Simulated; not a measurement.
# Zn2Li2N4H8, r2SCAN: a self-consistent calculation at fixed positions

Program: an electronic-structure code (development build), plane waves with its own PAW datasets. The cell is a known structure type with other elements put in, at an estimated volume, with no exact symmetry. It was generated, and needn't be a real material.

## Input

Lengths are in Å, energies in eV and positions fractional. Keys for the starting density, mixing and convergence are left out.

```yaml
crystal:
  lattice:
    - [3.92065058, 0.07315146, -0.06302974]
    - [0.11964475, 6.4996332, -0.00191218]
    - [-1.16014319, -0.02163494, 6.83248615]
  atoms:
    - { symbol: Zn, position: [0.778444, 0.957171, 0.551494] }
    - { symbol: Zn, position: [0.249917, 0.458854, 0.453495] }
    - { symbol: Li, position: [0.773369, 0.327861, 0.633207] }
    - { symbol: Li, position: [0.216638, 0.821005, 0.384503] }
    - { symbol: "N", position: [0.836168, 0.826805, 0.822563] }
    - { symbol: "N", position: [0.144239, 0.335049, 0.189851] }
    - { symbol: H, position: [0.827298, 0.69159, 0.810848] }
    - { symbol: H, position: [0.190286, 0.193384, 0.188978] }
    - { symbol: H, position: [0.04522, 0.873641, 0.882294] }
    - { symbol: H, position: [0.961311, 0.367363, 0.121927] }
    - { symbol: "N", position: [0.608607, 0.910187, 0.932233] }
    - { symbol: "N", position: [0.384523, 0.406259, 0.065522] }
    - { symbol: H, position: [0.60402, 0.035655, 0.91356] }
    - { symbol: H, position: [0.400081, 0.543636, 0.079489] }
    - { symbol: H, position: [0.740599, 0.881141, 0.056852] }
    - { symbol: H, position: [0.24684, 0.383356, 0.94557] }
kpoints:
  mp_grid: { grid: [5, 3, 3], shift: [0.0, 0.5, 0.0] }
magnetization:
  spin_polarized: false
scf:
  occupations: { method: fermi_dirac }
  lower_state_search: "off"
hamiltonian:
  pseudopotentials: { kind: paw }
  xc: r2scan
basis:
  ecutwfc: 500
```

## Result

- Free energy: -8720.5921 eV per cell, -545.0370 eV per atom (its zero depends on the PAW datasets)
- Energy extrapolated to zero smearing: -8720.5742 eV per cell
- Valence electrons: 58
- k-points at the start of the run: 23
- Spin: not polarised

Electrons near each atom are the smooth valence density's integral over a sphere (radii in Å: Zn 1.40, Li 1.40, N 1.02, H 0.66). The spheres may overlap, only waves up to 11 Å⁻¹ are summed, and the values aren't ionic charges.

| Atom | Electrons |
|---|---|
| Zn 1 | 11.27 |
| Zn 2 | 11.34 |
| Li 3 | 2.70 |
| Li 4 | 2.72 |
| N 5 | 5.95 |
| N 6 | 5.82 |
| H 7 | 1.26 |
| H 8 | 1.15 |
| H 9 | 1.21 |
| H 10 | 1.50 |
| N 11 | 5.93 |
| N 12 | 5.69 |
| H 13 | 1.43 |
| H 14 | 1.22 |
| H 15 | 1.16 |
| H 16 | 1.20 |

Long-wave Fourier components of the smooth valence density, as its integral over the cell times exp(-iG·r), in electrons:

| h k l | d, Å | Re | Im |
|---|---|---|---|
| 0 0 1 | 6.813 | -7.84 | 0.47 |
| 0 1 0 | 6.496 | -0.24 | 0.21 |
| 0 1 1 | 4.702 | -8.72 | 11.8 |
| 0 1 -1 | 4.701 | 9.17 | -11.8 |
| 1 0 0 | 3.853 | 1.35 | -0.02 |
| 1 0 -1 | 3.653 | 10.9 | 0.53 |
| 0 0 2 | 3.406 | 15.9 | -0.02 |
| 1 1 0 | 3.368 | -9.47 | 23.7 |
| 1 -1 0 | 3.262 | 11.5 | 22.8 |
| 0 2 0 | 3.248 | 12.3 | 25.6 |
| 1 1 -1 | 3.232 | -1.80 | -9.59 |
| 1 -1 -1 | 3.138 | -1.48 | -8.69 |
| 1 0 1 | 3.118 | -20.3 | 0.46 |
| 0 1 2 | 3.017 | -8.91 | 0.69 |

This state isn't known to be the ground state.
